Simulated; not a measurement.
# TlNi2S2, a composed functional: a self-consistent calculation at fixed positions

Program: an electronic-structure code (development build), plane waves with its own PAW datasets. The cell is a known structure type with other elements put in, at an estimated volume. It was generated, and needn't be a real material.

## Input

Lengths are in Å, energies in eV and positions fractional. Keys for the starting density, mixing and convergence are left out.

```yaml
crystal:
  lattice:
    - [0.0, 3.73075, 0.0]
    - [3.73075, 0.0, 0.0]
    - [1.865375, 1.865375, -6.60746]
  atoms:
    - { symbol: Tl, position: [0.0, 0.0, 0.0] }
    - { symbol: Ni, position: [0.75, 0.25, 0.5] }
    - { symbol: Ni, position: [0.25, 0.75, 0.5] }
    - { symbol: S, position: [0.36, 0.36, 0.28] }
    - { symbol: S, position: [0.64, 0.64, 0.72] }
kpoints:
  mp_grid: { grid: [5, 5, 3], shift: [0.5, 0.5, 0.5] }
magnetization:
  spin_polarized: false
scf:
  occupations: { method: methfessel_paxton, width: 0.033 }
  lower_state_search: "off"
hamiltonian:
  pseudopotentials: { kind: paw }
  xc: { exchange: b88, correlation: lyp }
basis:
  ecutwfc: 420
```

## Result

- Free energy: -24982.9443 eV per cell, -4996.5889 eV per atom (its zero depends on the PAW datasets)
- Energy extrapolated to zero smearing: -24982.9443 eV per cell
- Valence electrons: 61
- k-points at the start of the run: 24
- Spin: not polarised

Electrons near each atom are the smooth valence density's integral over a sphere (radii in Å: Tl 1.40, Ni 1.38, S 1.32). The spheres may overlap, only waves up to 11 Å⁻¹ are summed, and the values aren't ionic charges.

| Atom | Electrons |
|---|---|
| Tl 1 | 11.22 |
| Ni 2 | 17.75 |
| Ni 3 | 17.75 |
| S 4 | 5.37 |
| S 5 | 5.37 |

Long-wave Fourier components of the smooth valence density, as its integral over the cell times exp(-iG·r), in electrons:

| h k l | d, Å | Re | Im |
|---|---|---|---|
| 0 0 1 | 6.607 | -24.4 | 0.00 |
| 0 1 0 | 3.590 | 3.83 | 0.00 |
| 0 1 1 | 3.590 | 3.83 | 0.00 |
| 1 0 0 | 3.590 | 3.83 | 0.00 |
| 1 0 1 | 3.590 | 3.83 | 0.00 |
| 0 0 2 | 3.304 | 30.3 | 0.00 |
| 0 1 2 | 2.847 | 10.7 | 0.00 |
| 0 1 -1 | 2.847 | 10.7 | 0.00 |
| 1 0 2 | 2.847 | 10.7 | 0.00 |
| 1 0 -1 | 2.847 | 10.7 | 0.00 |
| 1 1 1 | 2.638 | -15.4 | 0.00 |
| 1 -1 0 | 2.638 | -15.4 | 0.00 |
| 1 1 0 | 2.450 | 29.1 | 0.00 |
| 1 1 2 | 2.450 | 29.1 | 0.00 |

This state isn't known to be the ground state.
